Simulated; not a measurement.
# Br4Cd8O4, r2SCAN: a self-consistent calculation at fixed positions

Program: an electronic-structure code (development build), plane waves with its own PAW datasets. The cell is a known structure type with other elements put in, then strained and with its atoms displaced. It was generated, and needn't be a real material.

## Input

Lengths are in Å, energies in eV and positions fractional. Keys for the starting density, mixing and convergence are left out.

```yaml
crystal:
  lattice:
    - [6.924896, 0.013985, 0.035119]
    - [0.017194, 8.54513, -0.01029]
    - [0.034397, -0.008197, 6.729693]
  atoms:
    - { symbol: Br, position: [0.411589, 0.374069, 0.372571] }
    - { symbol: Br, position: [0.574029, 0.623538, 0.863724] }
    - { symbol: Br, position: [0.071186, 0.884535, 0.882289] }
    - { symbol: Br, position: [0.918168, 0.128363, 0.372624] }
    - { symbol: Cd, position: [0.635015, 0.689175, 0.33334] }
    - { symbol: Cd, position: [0.358834, 0.316933, 0.842943] }
    - { symbol: Cd, position: [0.855786, 0.173111, 0.849617] }
    - { symbol: Cd, position: [0.128277, 0.825815, 0.343264] }
    - { symbol: Cd, position: [0.478351, 0.974109, 0.658672] }
    - { symbol: Cd, position: [0.515221, 0.033812, 0.157112] }
    - { symbol: Cd, position: [0.016191, 0.467541, 0.162646] }
    - { symbol: Cd, position: [0.978132, 0.537421, 0.647362] }
    - { symbol: O, position: [0.428351, 0.874213, 0.377815] }
    - { symbol: O, position: [0.568912, 0.138631, 0.870141] }
    - { symbol: O, position: [0.061099, 0.372322, 0.880586] }
    - { symbol: O, position: [0.926175, 0.633693, 0.372439] }
kpoints:
  mp_grid: { grid: [3, 2, 3], shift: [0.5, 0.0, 0.0] }
magnetization:
  spin_polarized: false
scf:
  occupations: { method: gaussian, width: 0.1489 }
  lower_state_search: "off"
hamiltonian:
  pseudopotentials: { kind: paw }
  xc: r2scan
basis:
  ecutwfc: 500
```

## Result

- Free energy: -79592.4229 eV per cell, -4974.5264 eV per atom (its zero depends on the PAW datasets)
- Energy extrapolated to zero smearing: -79592.4058 eV per cell
- Valence electrons: 212
- k-points at the start of the run: 10
- Spin: not polarised

Electrons near each atom are the smooth valence density's integral over a sphere (radii in Å: Br 1.40, Cd 1.40, O 0.95). The spheres may overlap, only waves up to 11 Å⁻¹ are summed, and the values aren't ionic charges.

| Atom | Electrons |
|---|---|
| Br 1 | 6.04 |
| Br 2 | 6.04 |
| Br 3 | 6.05 |
| Br 4 | 6.05 |
| Cd 5 | 18.71 |
| Cd 6 | 18.71 |
| Cd 7 | 18.74 |
| Cd 8 | 18.67 |
| Cd 9 | 18.73 |
| Cd 10 | 18.70 |
| Cd 11 | 18.75 |
| Cd 12 | 18.71 |
| O 13 | 5.67 |
| O 14 | 5.71 |
| O 15 | 5.65 |
| O 16 | 5.70 |

Long-wave Fourier components of the smooth valence density, as its integral over the cell times exp(-iG·r), in electrons:

| h k l | d, Å | Re | Im |
|---|---|---|---|
| 0 1 0 | 8.545 | 2.95 | -0.61 |
| 1 0 0 | 6.925 | 0.52 | 0.86 |
| 0 0 1 | 6.729 | 0.25 | -1.92 |
| 1 1 0 | 5.391 | -49.6 | 1.83 |
| 1 -1 0 | 5.369 | -46.7 | -2.02 |
| 0 1 -1 | 5.293 | -40.4 | -43.4 |
| 0 1 1 | 5.280 | 42.1 | -42.2 |
| 1 0 1 | 4.851 | -0.96 | -1.25 |
| 1 0 -1 | 4.801 | -1.73 | 3.07 |
| 0 2 0 | 4.272 | 16.8 | -1.57 |
| 1 1 1 | 4.220 | -10.3 | 15.8 |
| 1 -1 1 | 4.216 | -8.40 | 16.3 |
| 1 1 -1 | 4.194 | 14.5 | 12.7 |
| 1 -1 -1 | 4.178 | 10.4 | 16.6 |

This state isn't known to be the ground state.
